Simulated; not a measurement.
# O6Nd2ReDy, a composed functional: a self-consistent calculation at fixed positions

Program: an electronic-structure code (development build), plane waves with its own PAW datasets. The cell is a slab in vacuum. It was generated, and needn't be a real material.

## Input

Lengths are in Å, energies in eV and positions fractional. Keys for the starting density, mixing and convergence are left out.

```yaml
crystal:
  lattice:
    - [8.219839, 0.0, 0.0]
    - [0.054484, -5.838541, 0.0]
    - [0.0, 0.0, 18.6857644]
  atoms:
    - { symbol: O, position: [0.626599, 0.394123, 0.54460801] }
    - { symbol: O, position: [0.860388, 0.118791, 0.46003974] }
    - { symbol: O, position: [0.145993, 0.378014, 0.54510825] }
    - { symbol: O, position: [0.395483, 0.127835, 0.46936935] }
    - { symbol: O, position: [0.363642, 0.633828, 0.46131158] }
    - { symbol: O, position: [0.875178, 0.6407, 0.45489175] }
    - { symbol: Nd, position: [0.629688, 0.868758, 0.53950473] }
    - { symbol: Nd, position: [0.128495, 0.884515, 0.53421955] }
    - { symbol: Re, position: [0.366285, 0.394233, 0.53974727] }
    - { symbol: Dy, position: [0.882363, 0.39951, 0.53251719] }
kpoints:
  mp_grid: { grid: [3, 3, 1], shift: [0.0, 0.5, 0.0] }
magnetization:
  spin_polarized: false
scf:
  occupations: { method: fermi_dirac }
  lower_state_search: "off"
hamiltonian:
  pseudopotentials: { kind: paw }
  xc: { exchange: { pbe: 0.45, slater: 0.55 }, correlation: lyp }
efield:
  axis: 3
  dipole_correction: true
  amplitude: -0.041
basis:
  ecutwfc: 420
```

## Result

- Free energy: -38801.1495 eV per cell, -3880.1150 eV per atom (its zero depends on the PAW datasets)
- Energy extrapolated to zero smearing: -38800.0787 eV per cell
- Valence electrons: 99
- k-points at the start of the run: 5
- Spin: not polarised

Electrons near each atom are the smooth valence density's integral over a sphere (radii in Å: O 0.95, Nd 1.40, Re 1.40, Dy 1.40). The spheres may overlap, only waves up to 11 Å⁻¹ are summed, and the values aren't ionic charges.

| Atom | Electrons |
|---|---|
| O 1 | 5.57 |
| O 2 | 5.41 |
| O 3 | 5.72 |
| O 4 | 5.42 |
| O 5 | 5.41 |
| O 6 | 5.45 |
| Nd 7 | 11.31 |
| Nd 8 | 11.34 |
| Re 9 | 13.81 |
| Dy 10 | 18.40 |

Long-wave Fourier components of the smooth valence density, as its integral over the cell times exp(-iG·r), in electrons:

| h k l | d, Å | Re | Im |
|---|---|---|---|
| 0 0 1 | 18.686 | -94.6 | 11.2 |
| 0 0 2 | 9.343 | 82.5 | -20.3 |
| 1 0 0 | 8.220 | 3.50 | 2.70 |
| 1 0 1 | 7.524 | -3.05 | -2.88 |
| 1 0 -1 | 7.524 | -3.95 | -2.38 |
| 0 0 3 | 6.229 | -65.0 | 26.3 |
| 1 0 2 | 6.171 | 2.80 | 2.64 |
| 1 0 -2 | 6.171 | 4.14 | 2.15 |
| 0 1 0 | 5.838 | -16.1 | -9.36 |
| 0 1 1 | 5.573 | 18.4 | 5.09 |
| 0 1 -1 | 5.573 | 12.3 | 13.1 |
| 1 0 3 | 4.964 | -2.76 | -1.79 |
| 1 0 -3 | 4.964 | -3.87 | -2.13 |
| 0 1 2 | 4.951 | -19.0 | -0.75 |

This state isn't known to be the ground state.
